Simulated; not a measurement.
# Eu3S3H2Cl2, a composed functional: a self-consistent calculation at fixed positions

Program: an electronic-structure code (development build), plane waves with its own PAW datasets. The cell is a stack of two films. It was generated, and needn't be a real material.

## Input

Lengths are in Å, energies in eV and positions fractional. Keys for the starting density, mixing and convergence are left out.

```yaml
crystal:
  lattice:
    - [4.081035, -0.014705, -0.003723]
    - [1.327186, 3.784938, -0.009743]
    - [-0.015093, -0.037333, 16.700585]
  atoms:
    - { symbol: Eu, position: [0.745752, 0.943193, 0.162665] }
    - { symbol: Eu, position: [0.074678, 0.290324, 0.375714] }
    - { symbol: Eu, position: [0.409, 0.617838, 0.589253] }
    - { symbol: S, position: [0.075559, 0.271848, 0.052985] }
    - { symbol: S, position: [0.413272, 0.604758, 0.267259] }
    - { symbol: S, position: [0.732962, 0.947717, 0.483217] }
    - { symbol: H, position: [0.842505, 0.141177, 0.714607] }
    - { symbol: H, position: [0.684461, 0.30211, 0.872212] }
    - { symbol: Cl, position: [0.014972, 0.979434, 0.767752] }
    - { symbol: Cl, position: [0.52462, 0.481085, 0.929263] }
kpoints:
  mp_grid: { grid: [5, 5, 1], shift: [0.0, 0.5, 0.0] }
magnetization:
  spin_polarized: false
scf:
  occupations: { method: fermi_dirac }
hamiltonian:
  pseudopotentials: { kind: paw }
  xc: { exchange: r2scan, correlation: pbesol }
basis:
  ecutwfc: 500
```

## Result

- Free energy: -31294.5208 eV per cell, -3129.4521 eV per atom (its zero depends on the PAW datasets)
- Energy extrapolated to zero smearing: -31294.3458 eV per cell
- Valence electrons: 85
- k-points at the start of the run: 13
- Spin: not polarised

Electrons near each atom are the smooth valence density's integral over a sphere (radii in Å: Eu 1.40, S 1.32, H 0.66, Cl 1.28). The spheres may overlap, only waves up to 11 Å⁻¹ are summed, and the values aren't ionic charges.

| Atom | Electrons |
|---|---|
| Eu 1 | 14.54 |
| Eu 2 | 14.67 |
| Eu 3 | 14.68 |
| S 4 | 5.17 |
| S 5 | 5.39 |
| S 6 | 5.37 |
| H 7 | 0.93 |
| H 8 | 0.85 |
| Cl 9 | 6.44 |
| Cl 10 | 6.41 |

Long-wave Fourier components of the smooth valence density, as its integral over the cell times exp(-iG·r), in electrons:

| h k l | d, Å | Re | Im |
|---|---|---|---|
| 0 0 1 | 16.700 | -10.5 | -14.0 |
| 0 0 2 | 8.350 | 1.36 | -6.31 |
| 0 0 3 | 5.567 | -3.65 | 1.99 |
| 0 0 4 | 4.175 | -15.6 | -0.39 |
| 1 0 0 | 3.856 | 0.23 | 1.51 |
| 0 1 0 | 3.790 | -0.41 | -0.82 |
| 1 0 -1 | 3.757 | -5.66 | 17.8 |
| 1 0 1 | 3.757 | 7.10 | 3.53 |
| 0 1 -1 | 3.699 | 13.9 | 3.91 |
| 0 1 1 | 3.692 | 0.63 | -8.16 |
| 1 0 -2 | 3.501 | -13.0 | -16.0 |
| 1 0 2 | 3.501 | 1.15 | 9.34 |
| 0 1 -2 | 3.457 | -27.7 | 4.32 |
| 0 1 2 | 3.445 | 8.44 | -9.36 |

This state isn't known to be the ground state.
